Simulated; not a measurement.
# Ta2Sc4, PBE: a self-consistent calculation at fixed positions

Program: an electronic-structure code (development build), plane waves with its own PAW datasets. The cell is a known structure type with other elements put in, at an estimated volume. It was generated, and needn't be a real material.

## Input

Lengths are in Å, energies in eV and positions fractional. Keys for the starting density, mixing and convergence are left out.

```yaml
crystal:
  lattice:
    - [0.0, 3.985327, 3.985327]
    - [3.985327, 0.0, 3.985327]
    - [3.985327, 3.985327, 0.0]
  atoms:
    - { symbol: Ta, position: [0.0, 0.0, 0.0] }
    - { symbol: Ta, position: [0.25, 0.25, 0.25] }
    - { symbol: Sc, position: [0.625, 0.625, 0.625] }
    - { symbol: Sc, position: [0.125, 0.625, 0.625] }
    - { symbol: Sc, position: [0.625, 0.625, 0.125] }
    - { symbol: Sc, position: [0.625, 0.125, 0.625] }
kpoints:
  mp_grid: { grid: [4, 4, 4], shift: [0.0, 0.0, 0.0] }
magnetization:
  spin_polarized: false
scf:
  occupations: { method: fermi_dirac, width: 0.0218 }
  lower_state_search: "off"
hamiltonian:
  pseudopotentials: { kind: paw }
  xc: pbe
basis:
  ecutwfc: 420
```

## Result

- Free energy: -28403.8627 eV per cell, -4733.9771 eV per atom (its zero depends on the PAW datasets)
- Energy extrapolated to zero smearing: -28403.8532 eV per cell
- Valence electrons: 70
- k-points at the start of the run: 8
- Spin: not polarised

Electrons near each atom are the smooth valence density's integral over a sphere (radii in Å: Ta 1.40, Sc 1.40). The spheres may overlap, only waves up to 11 Å⁻¹ are summed, and the values aren't ionic charges.

| Atom | Electrons |
|---|---|
| Ta 1 | 10.82 |
| Ta 2 | 10.82 |
| Sc 3 | 9.80 |
| Sc 4 | 9.80 |
| Sc 5 | 9.80 |
| Sc 6 | 9.80 |

Long-wave Fourier components of the smooth valence density, as its integral over the cell times exp(-iG·r), in electrons:

| h k l | d, Å | Re | Im |
|---|---|---|---|
| 1 1 1 | 4.602 | -2.41 | -2.41 |
| 0 0 1 | 4.602 | -2.41 | 2.41 |
| 0 1 0 | 4.602 | -2.41 | 2.41 |
| 1 0 0 | 4.602 | -2.41 | 2.41 |
| 1 2 1 | 2.818 | 12.0 | 0.00 |
| 2 1 1 | 2.818 | 12.0 | 0.00 |
| 0 1 -1 | 2.818 | 12.0 | 0.00 |
| 1 0 -1 | 2.818 | 12.0 | 0.00 |
| 1 1 2 | 2.818 | 12.0 | 0.00 |
| 1 -1 0 | 2.818 | 12.0 | 0.00 |
| 0 2 1 | 2.403 | 11.9 | 11.9 |
| 1 2 2 | 2.403 | 11.9 | -11.9 |
| 2 0 1 | 2.403 | 11.9 | 11.9 |
| 2 1 2 | 2.403 | 11.9 | -11.9 |

This state isn't known to be the ground state.
